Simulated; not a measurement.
# Hg3PbIn4, PBE: a self-consistent calculation at fixed positions

Program: an electronic-structure code (development build), plane waves with its own PAW datasets. The cell is a crystal's, with a point defect. It was generated, and needn't be a real material.

## Input

Lengths are in Å, energies in eV and positions fractional. Keys for the starting density, mixing and convergence are left out.

```yaml
crystal:
  lattice:
    - [1.850307, 5.131969, -4.324128]
    - [-5.387276, 1.04364, 4.411734]
    - [1.724454, 1.065459, 4.318758]
  atoms:
    - { symbol: Hg, position: [0.999028, 0.995372, 0.002707] }
    - { symbol: Hg, position: [0.511515, 0.522879, 0.950695] }
    - { symbol: Pb, position: [0.5453, 0.014458, 0.505676] }
    - { symbol: Hg, position: [0.969603, 0.462162, 0.511917] }
    - { symbol: In, position: [0.288746, 0.311042, 0.49703] }
    - { symbol: In, position: [0.721522, 0.784888, 0.514118] }
    - { symbol: In, position: [0.69516, 0.190371, 0.990272] }
    - { symbol: In, position: [0.267068, 0.773721, 0.995494] }
kpoints:
  mp_grid: { grid: [3, 3, 4], shift: [0.0, 0.0, 0.5] }
magnetization:
  spin_polarized: false
scf:
  occupations: { method: fermi_dirac }
  lower_state_search: "off"
hamiltonian:
  pseudopotentials: { kind: paw }
  xc: pbe
basis:
  ecutwfc: 420
```

## Result

- Free energy: -75734.0455 eV per cell, -9466.7557 eV per atom (its zero depends on the PAW datasets)
- Energy extrapolated to zero smearing: -75733.9798 eV per cell
- Valence electrons: 126
- k-points at the start of the run: 18
- Spin: not polarised

Electrons near each atom are the smooth valence density's integral over a sphere (radii in Å: Hg 1.40, Pb 1.40, In 1.40). The spheres may overlap, only waves up to 11 Å⁻¹ are summed, and the values aren't ionic charges.

| Atom | Electrons |
|---|---|
| Hg 1 | 18.62 |
| Hg 2 | 18.73 |
| Pb 3 | 12.42 |
| Hg 4 | 18.59 |
| In 5 | 11.46 |
| In 6 | 11.72 |
| In 7 | 11.65 |
| In 8 | 11.46 |

Long-wave Fourier components of the smooth valence density, as its integral over the cell times exp(-iG·r), in electrons:

| h k l | d, Å | Re | Im |
|---|---|---|---|
| 0 1 0 | 6.022 | -1.31 | -0.97 |
| 1 0 0 | 6.000 | -3.43 | 7.54 |
| 1 -1 0 | 5.618 | 5.10 | 9.40 |
| 0 0 1 | 4.444 | 5.01 | 7.67 |
| 1 -1 -1 | 4.334 | 19.1 | -9.89 |
| 0 1 1 | 4.007 | 11.2 | 1.93 |
| 1 0 -1 | 3.914 | -3.23 | -0.61 |
| 1 1 0 | 3.558 | 6.13 | 3.70 |
| 1 -2 0 | 3.320 | 0.90 | -5.60 |
| 2 -1 0 | 3.308 | -8.26 | -6.86 |
| 1 0 1 | 3.305 | -6.48 | -8.28 |
| 0 1 -1 | 3.259 | 11.9 | 10.7 |
| 1 -2 -1 | 3.221 | -11.1 | 2.83 |
| 2 -1 -1 | 3.166 | 14.8 | 12.0 |

This state isn't known to be the ground state.
